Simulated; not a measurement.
# ClLuB4Bi2, PBE: a self-consistent calculation at fixed positions

Program: an electronic-structure code (development build), plane waves with its own PAW datasets. The cell is a known structure type with other elements put in, at an estimated volume. It was generated, and needn't be a real material.

## Input

Lengths are in Å, energies in eV and positions fractional. Keys for the starting density, mixing and convergence are left out.

```yaml
crystal:
  lattice:
    - [3.772022, 0.0, 0.0]
    - [0.0, 3.772022, 0.0]
    - [0.0, 0.0, 8.737452]
  atoms:
    - { symbol: Cl, position: [0.0, 0.0, 0.5] }
    - { symbol: Lu, position: [0.0, 0.0, 0.0] }
    - { symbol: B, position: [0.5, 0.0, 0.848] }
    - { symbol: B, position: [0.0, 0.5, 0.848] }
    - { symbol: B, position: [0.5, 0.0, 0.152] }
    - { symbol: B, position: [0.0, 0.5, 0.152] }
    - { symbol: Bi, position: [0.5, 0.5, 0.7193] }
    - { symbol: Bi, position: [0.5, 0.5, 0.2807] }
kpoints:
  mp_grid: { grid: [5, 5, 2], shift: [0.5, 0.5, 0.0] }
magnetization:
  spin_polarized: false
scf:
  occupations: { method: fermi_dirac }
  lower_state_search: "off"
hamiltonian:
  pseudopotentials: { kind: paw }
  xc: pbe
basis:
  ecutwfc: 420
```

## Result

- Free energy: -41217.4482 eV per cell, -5152.1810 eV per atom (its zero depends on the PAW datasets)
- Energy extrapolated to zero smearing: -41217.3899 eV per cell
- Valence electrons: 74
- k-points at the start of the run: 12
- Spin: not polarised

Electrons near each atom are the smooth valence density's integral over a sphere (radii in Å: Cl 1.28, Lu 1.40, B 1.15, Bi 1.40). The spheres may overlap, only waves up to 11 Å⁻¹ are summed, and the values aren't ionic charges.

| Atom | Electrons |
|---|---|
| Cl 1 | 6.21 |
| Lu 2 | 23.74 |
| B 3 | 2.90 |
| B 4 | 2.90 |
| B 5 | 2.90 |
| B 6 | 2.90 |
| Bi 7 | 13.22 |
| Bi 8 | 13.22 |

Long-wave Fourier components of the smooth valence density, as its integral over the cell times exp(-iG·r), in electrons:

| h k l | d, Å | Re | Im |
|---|---|---|---|
| 0 0 1 | 8.738 | 18.3 | 0.00 |
| 0 0 2 | 4.369 | 3.23 | 0.00 |
| 0 1 0 | 3.772 | 4.74 | 0.00 |
| 1 0 0 | 3.772 | 4.74 | 0.00 |
| 0 1 1 | 3.463 | 17.9 | 0.00 |
| 0 1 -1 | 3.463 | 17.9 | 0.00 |
| 1 0 1 | 3.463 | 17.9 | 0.00 |
| 1 0 -1 | 3.463 | 17.9 | 0.00 |
| 0 0 3 | 2.913 | 16.9 | 0.00 |
| 0 1 2 | 2.855 | 33.8 | 0.00 |
| 0 1 -2 | 2.855 | 33.8 | 0.00 |
| 1 0 2 | 2.855 | 33.8 | 0.00 |
| 1 0 -2 | 2.855 | 33.8 | 0.00 |
| 1 1 0 | 2.667 | 28.2 | 0.00 |

This state isn't known to be the ground state.
